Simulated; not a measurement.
# PdMn3HRhAl2Li, a composed functional: a self-consistent calculation at fixed positions

Program: an electronic-structure code (development build), plane waves with its own PAW datasets. The cell is a stack of two films. It was generated, and needn't be a real material.

## Input

Lengths are in Å, energies in eV and positions fractional. Keys for the starting density, mixing and convergence are left out.

```yaml
crystal:
  lattice:
    - [5.746974, -0.115719, -0.063116]
    - [-0.081826, 4.062429, -0.007214]
    - [-0.060398, -0.009763, 5.40672]
  atoms:
    - { symbol: Pd, position: [0.446164, 0.330702, 0.118209] }
    - { symbol: Mn, position: [0.196241, 0.850674, 0.359978] }
    - { symbol: Mn, position: [0.938769, 0.353871, 0.113077] }
    - { symbol: Mn, position: [0.697105, 0.830543, 0.363827] }
    - { symbol: H, position: [0.939738, 0.841408, 0.123928] }
    - { symbol: Rh, position: [0.569478, 0.132966, 0.689264] }
    - { symbol: Al, position: [0.302494, 0.609799, 0.694807] }
    - { symbol: Al, position: [0.814642, 0.641039, 0.699133] }
    - { symbol: Li, position: [0.062714, 0.144202, 0.677469] }
kpoints:
  mp_grid: { grid: [3, 5, 4], shift: [0.0, 0.5, 0.5] }
magnetization:
  spin_polarized: false
scf:
  occupations: { method: fermi_dirac }
  lower_state_search: "off"
hamiltonian:
  pseudopotentials: { kind: paw }
  xc: { exchange: { pbe: 0.76, rpbe: 0.24 }, correlation: lda }
basis:
  ecutwfc: 420
```

## Result

- Free energy: -26583.3371 eV per cell, -2953.7041 eV per atom (its zero depends on the PAW datasets)
- Energy extrapolated to zero smearing: -26583.1214 eV per cell
- Valence electrons: 90
- k-points at the start of the run: 30
- Spin: not polarised

Electrons near each atom are the smooth valence density's integral over a sphere (radii in Å: Pd 1.40, Mn 1.40, H 0.66, Rh 1.40, Al 1.40, Li 1.40). The spheres may overlap, only waves up to 11 Å⁻¹ are summed, and the values aren't ionic charges.

| Atom | Electrons |
|---|---|
| Pd 1 | 17.26 |
| Mn 2 | 14.52 |
| Mn 3 | 14.24 |
| Mn 4 | 14.74 |
| H 5 | 0.67 |
| Rh 6 | 16.53 |
| Al 7 | 2.50 |
| Al 8 | 2.68 |
| Li 9 | 3.31 |

Long-wave Fourier components of the smooth valence density, as its integral over the cell times exp(-iG·r), in electrons:

| h k l | d, Å | Re | Im |
|---|---|---|---|
| 1 0 0 | 5.742 | -12.6 | 5.38 |
| 0 0 1 | 5.406 | -2.82 | -20.7 |
| 0 1 0 | 4.060 | 7.67 | -10.6 |
| 1 0 -1 | 3.981 | 7.21 | 6.38 |
| 1 0 1 | 3.893 | -1.71 | -9.54 |
| 1 -1 0 | 3.380 | -7.40 | -7.66 |
| 1 1 0 | 3.254 | -3.93 | 10.3 |
| 0 1 -1 | 3.253 | -29.7 | -29.2 |
| 0 1 1 | 3.240 | -10.1 | -16.2 |
| 1 -1 -1 | 2.878 | 1.76 | 8.19 |
| 2 0 0 | 2.871 | 7.80 | -6.73 |
| 1 -1 1 | 2.854 | 2.11 | -8.73 |
| 1 1 -1 | 2.808 | 7.46 | 0.94 |
| 1 1 1 | 2.768 | -6.16 | -2.99 |

This state isn't known to be the ground state.
